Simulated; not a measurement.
# SrInHSi, a composed functional: a self-consistent calculation at fixed positions

Program: an electronic-structure code (development build), plane waves with its own PAW datasets. The cell is a known structure type with other elements put in, at an estimated volume, with no exact symmetry. It was generated, and needn't be a real material.

## Input

Lengths are in Å, energies in eV and positions fractional. Keys for the starting density, mixing and convergence are left out.

```yaml
crystal:
  lattice:
    - [2.07583947, 3.72718536, -0.01388572]
    - [-2.24290018, 3.82363717, -0.04562821]
    - [0.03791415, -0.04104198, 5.20369246]
  atoms:
    - { symbol: Sr, position: [0.995357, 0.00902, 0.984896] }
    - { symbol: In, position: [0.668753, 0.674582, 0.537278] }
    - { symbol: H, position: [0.677526, 0.674722, 0.902272] }
    - { symbol: Si, position: [0.329315, 0.334707, 0.449101] }
kpoints:
  mp_grid: { grid: [5, 5, 4], shift: [0.0, 0.5, 0.5] }
magnetization:
  spin_polarized: false
scf:
  occupations: { method: gaussian, width: 0.1726 }
  lower_state_search: "off"
hamiltonian:
  pseudopotentials: { kind: paw }
  xc: { exchange: pbe, correlation: vwn5 }
basis:
  ecutwfc: 420
```

## Result

- Free energy: -9909.4099 eV per cell, -2477.3525 eV per atom (its zero depends on the PAW datasets)
- Energy extrapolated to zero smearing: -9909.4099 eV per cell
- Valence electrons: 28
- k-points at the start of the run: 50
- Spin: not polarised

Electrons near each atom are the smooth valence density's integral over a sphere (radii in Å: Sr 1.40, In 1.40, H 0.66, Si 1.40). The spheres may overlap, only waves up to 11 Å⁻¹ are summed, and the values aren't ionic charges.

| Atom | Electrons |
|---|---|
| Sr 1 | 8.02 |
| In 2 | 11.75 |
| H 3 | 0.70 |
| Si 4 | 3.42 |

Long-wave Fourier components of the smooth valence density, as its integral over the cell times exp(-iG·r), in electrons:

| h k l | d, Å | Re | Im |
|---|---|---|---|
| 0 0 1 | 5.203 | -4.87 | 2.79 |
| 0 1 0 | 3.819 | 0.29 | 6.80 |
| 1 1 0 | 3.772 | -0.74 | -6.68 |
| 1 0 0 | 3.676 | 0.04 | 7.03 |
| 0 1 -1 | 3.109 | 11.0 | -5.07 |
| 1 1 -1 | 3.076 | 6.90 | 5.23 |
| 0 1 1 | 3.050 | 6.07 | -5.74 |
| 1 1 1 | 3.032 | 11.1 | 4.01 |
| 1 0 1 | 3.009 | 6.19 | -5.21 |
| 1 0 -1 | 2.996 | 10.7 | -4.35 |
| 0 0 2 | 2.601 | 10.4 | -1.27 |
| 1 2 0 | 2.216 | 9.12 | -0.96 |
| 0 1 -2 | 2.171 | -1.25 | 2.86 |
| 1 -1 0 | 2.158 | 8.71 | 0.43 |

This state isn't known to be the ground state.
